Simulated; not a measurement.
# Y2Ni9Rh, r2SCAN: a self-consistent calculation at fixed positions

Program: an electronic-structure code (development build), plane waves with its own PAW datasets. The cell is a crystal's, with a point defect. It was generated, and needn't be a real material.

## Input

Lengths are in Å, energies in eV and positions fractional. Keys for the starting density, mixing and convergence are left out.

```yaml
crystal:
  lattice:
    - [2.37182, 4.272096, 0.105845]
    - [-2.260177, 4.306674, 4.093576]
    - [2.209592, -4.079398, 3.81946]
  atoms:
    - { symbol: "Y", position: [0.997925, 0.013744, 0.00513] }
    - { symbol: "Y", position: [0.997959, 0.49316, 0.501344] }
    - { symbol: Ni, position: [0.499058, 0.500168, 0.001273] }
    - { symbol: Ni, position: [0.493177, 0.010611, 0.496614] }
    - { symbol: Ni, position: [0.505566, 0.259961, 0.238821] }
    - { symbol: Ni, position: [0.478679, 0.762285, 0.745315] }
    - { symbol: Rh, position: [0.980199, 0.494622, 0.989745] }
    - { symbol: Ni, position: [0.993004, 0.991488, 0.489197] }
    - { symbol: Ni, position: [0.358686, 0.657366, 0.346903] }
    - { symbol: Ni, position: [0.323246, 0.178836, 0.826636] }
    - { symbol: Ni, position: [0.65871, 0.839246, 0.150355] }
    - { symbol: Ni, position: [0.681801, 0.334165, 0.672208] }
kpoints:
  mp_grid: { grid: [5, 3, 3], shift: [0.5, 0.5, 0.0] }
magnetization:
  spin_polarized: false
scf:
  occupations: { method: fermi_dirac }
  lower_state_search: "off"
hamiltonian:
  pseudopotentials: { kind: paw }
  xc: r2scan
basis:
  ecutwfc: 500
```

## Result

- Free energy: -66744.8381 eV per cell, -5562.0698 eV per atom (its zero depends on the PAW datasets)
- Energy extrapolated to zero smearing: -66744.6314 eV per cell
- Valence electrons: 201
- k-points at the start of the run: 23
- Spin: not polarised

Electrons near each atom are the smooth valence density's integral over a sphere (radii in Å: Y 1.40, Ni 1.38, Rh 1.40). The spheres may overlap, only waves up to 11 Å⁻¹ are summed, and the values aren't ionic charges.

| Atom | Electrons |
|---|---|
| Y 1 | 9.02 |
| Y 2 | 9.08 |
| Ni 3 | 18.17 |
| Ni 4 | 17.95 |
| Ni 5 | 18.23 |
| Ni 6 | 18.25 |
| Rh 7 | 16.81 |
| Ni 8 | 18.05 |
| Ni 9 | 18.07 |
| Ni 10 | 18.21 |
| Ni 11 | 18.09 |
| Ni 12 | 18.22 |

Long-wave Fourier components of the smooth valence density, as its integral over the cell times exp(-iG·r), in electrons:

| h k l | d, Å | Re | Im |
|---|---|---|---|
| 0 1 0 | 5.728 | 0.38 | -3.22 |
| 0 0 1 | 5.504 | -0.97 | 1.45 |
| 1 1 0 | 4.233 | 4.50 | -4.27 |
| 1 1 -1 | 4.226 | -46.2 | 1.95 |
| 1 0 0 | 4.102 | -50.1 | 1.42 |
| 1 0 -1 | 4.076 | -5.54 | -0.14 |
| 0 1 -1 | 3.987 | -43.1 | -1.07 |
| 0 1 1 | 3.951 | -14.1 | -2.81 |
| 1 2 -1 | 2.978 | 0.61 | -4.62 |
| 1 2 0 | 2.973 | 7.00 | 4.29 |
| 1 1 1 | 2.867 | 11.9 | -2.87 |
| 0 2 0 | 2.864 | 7.54 | 4.59 |
| 1 1 -2 | 2.861 | -0.07 | -1.69 |
| 1 -1 0 | 2.840 | 2.84 | 1.32 |

This state isn't known to be the ground state.
